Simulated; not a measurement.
# Se2SmK, a composed functional: a self-consistent calculation at fixed positions

Program: an electronic-structure code (development build), plane waves with its own PAW datasets. The cell is a known structure type with other elements put in, at an estimated volume. It was generated, and needn't be a real material.

## Input

Lengths are in Å, energies in eV and positions fractional. Keys for the starting density, mixing and convergence are left out.

```yaml
crystal:
  lattice:
    - [2.090544, 3.620926, 0.0]
    - [-2.090544, 3.620926, 0.0]
    - [0.0, -2.413951, 7.700347]
  atoms:
    - { symbol: Se, position: [0.2337, 0.2337, 0.7011] }
    - { symbol: Se, position: [0.7663, 0.7663, 0.2989] }
    - { symbol: Sm, position: [0.5, 0.5, 0.5] }
    - { symbol: K, position: [0.0, 0.0, 0.0] }
kpoints:
  mp_grid: { grid: [5, 5, 3], shift: [0.5, 0.5, 0.0] }
magnetization:
  spin_polarized: false
scf:
  occupations: { method: fermi_dirac, width: 0.0349 }
  lower_state_search: "off"
hamiltonian:
  pseudopotentials: { kind: paw }
  xc:
    exchange: { pbe: { weight: 1.0, kappa: 1.28, mu: 0.1049 } }
    correlation: pbe
basis:
  ecutwfc: 420
```

## Result

- Free energy: -20439.5484 eV per cell, -5109.8871 eV per atom (its zero depends on the PAW datasets)
- Energy extrapolated to zero smearing: -20439.4443 eV per cell
- Valence electrons: 57
- k-points at the start of the run: 24
- Spin: not polarised

Electrons near each atom are the smooth valence density's integral over a sphere (radii in Å: Se 1.40, Sm 1.40, K 1.40). The spheres may overlap, only waves up to 11 Å⁻¹ are summed, and the values aren't ionic charges.

| Atom | Electrons |
|---|---|
| Se 1 | 15.08 |
| Se 2 | 15.08 |
| Sm 3 | 13.70 |
| K 4 | 7.82 |

Long-wave Fourier components of the smooth valence density, as its integral over the cell times exp(-iG·r), in electrons:

| h k l | d, Å | Re | Im |
|---|---|---|---|
| 0 0 1 | 7.700 | -15.4 | 0.00 |
| 0 0 2 | 3.850 | -3.92 | 0.00 |
| 0 1 0 | 3.577 | -1.71 | 0.00 |
| 1 0 0 | 3.577 | -1.71 | 0.00 |
| 1 1 -1 | 3.577 | -1.71 | 0.00 |
| 0 1 -1 | 3.455 | -7.85 | 0.00 |
| 1 0 -1 | 3.455 | -7.85 | 0.00 |
| 1 1 0 | 3.455 | -7.85 | 0.00 |
| 1 1 -2 | 3.068 | 34.3 | 0.00 |
| 0 1 1 | 3.068 | 34.3 | 0.00 |
| 1 0 1 | 3.068 | 34.3 | 0.00 |
| 1 1 1 | 2.850 | 6.91 | 0.00 |
| 0 1 -2 | 2.850 | 6.92 | 0.00 |
| 1 0 -2 | 2.850 | 6.92 | 0.00 |

This state isn't known to be the ground state.
